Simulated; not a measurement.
# Mo12H4, a composed functional: a self-consistent calculation at fixed positions

Program: an electronic-structure code (development build), plane waves with its own PAW datasets. The cell is a known structure type with other elements put in, at an estimated volume. It was generated, and needn't be a real material.

## Input

Lengths are in Å, energies in eV and positions fractional. Keys for the starting density, mixing and convergence are left out.

```yaml
crystal:
  lattice:
    - [15.388892, 0.0, 0.0]
    - [0.0, 4.111867, 0.0]
    - [0.0, 0.0, 4.401279]
  atoms:
    - { symbol: Mo, position: [0.1, 0.25, 0.56] }
    - { symbol: Mo, position: [0.4, 0.75, 0.06] }
    - { symbol: Mo, position: [0.6, 0.25, 0.94] }
    - { symbol: Mo, position: [0.9, 0.75, 0.44] }
    - { symbol: Mo, position: [0.23, 0.25, 0.015] }
    - { symbol: Mo, position: [0.27, 0.75, 0.515] }
    - { symbol: Mo, position: [0.73, 0.25, 0.485] }
    - { symbol: Mo, position: [0.77, 0.75, 0.985] }
    - { symbol: Mo, position: [0.435, 0.25, 0.525] }
    - { symbol: Mo, position: [0.065, 0.75, 0.025] }
    - { symbol: Mo, position: [0.935, 0.25, 0.975] }
    - { symbol: Mo, position: [0.565, 0.75, 0.475] }
    - { symbol: H, position: [0.0998, 0.25, 0.0847] }
    - { symbol: H, position: [0.4002, 0.75, 0.5847] }
    - { symbol: H, position: [0.5998, 0.25, 0.4153] }
    - { symbol: H, position: [0.9002, 0.75, 0.9153] }
kpoints:
  mp_grid: { grid: [2, 5, 4], shift: [0.5, 0.0, 0.5] }
magnetization:
  spin_polarized: false
scf:
  occupations: { method: fermi_dirac }
  lower_state_search: "off"
hamiltonian:
  pseudopotentials: { kind: paw }
  xc:
    exchange: { pbe: { weight: 1.0, kappa: 0.564, mu: 0.2791 } }
    correlation: pbe
basis:
  ecutwfc: 420
```

## Result

- Free energy: -59884.0318 eV per cell, -3742.7520 eV per atom (its zero depends on the PAW datasets)
- Energy extrapolated to zero smearing: -59883.6906 eV per cell
- Valence electrons: 172
- k-points at the start of the run: 6
- Spin: not polarised

Electrons near each atom are the smooth valence density's integral over a sphere (radii in Å: Mo 1.40, H 0.66). The spheres may overlap, only waves up to 11 Å⁻¹ are summed, and the values aren't ionic charges.

| Atom | Electrons |
|---|---|
| Mo 1 | 12.27 |
| Mo 2 | 12.27 |
| Mo 3 | 12.27 |
| Mo 4 | 12.27 |
| Mo 5 | 12.25 |
| Mo 6 | 12.25 |
| Mo 7 | 12.25 |
| Mo 8 | 12.25 |
| Mo 9 | 12.33 |
| Mo 10 | 12.33 |
| Mo 11 | 12.33 |
| Mo 12 | 12.33 |
| H 13 | 0.65 |
| H 14 | 0.65 |
| H 15 | 0.65 |
| H 16 | 0.65 |

Long-wave Fourier components of the smooth valence density, as its integral over the cell times exp(-iG·r), in electrons:

| h k l | d, Å | Re | Im |
|---|---|---|---|
| 2 0 0 | 7.694 | 2.39 | 0.00 |
| 1 0 1 | 4.232 | 13.5 | 0.00 |
| 1 0 -1 | 4.232 | 13.5 | 0.00 |
| 4 0 0 | 3.847 | -2.19 | 0.00 |
| 2 0 1 | 3.820 | 6.83 | 0.00 |
| 2 0 -1 | 3.820 | -6.83 | 0.00 |
| 2 1 0 | 3.627 | -19.9 | 0.00 |
| 2 -1 0 | 3.627 | 19.9 | 0.00 |
| 3 0 1 | 3.340 | 8.01 | 0.00 |
| 3 0 -1 | 3.340 | 8.01 | 0.00 |
| 0 1 1 | 3.005 | 12.0 | 0.00 |
| 0 1 -1 | 3.005 | -12.0 | 0.00 |
| 1 1 1 | 2.949 | -2.68 | 0.00 |
| 1 1 -1 | 2.949 | -2.68 | 0.00 |

This state isn't known to be the ground state.
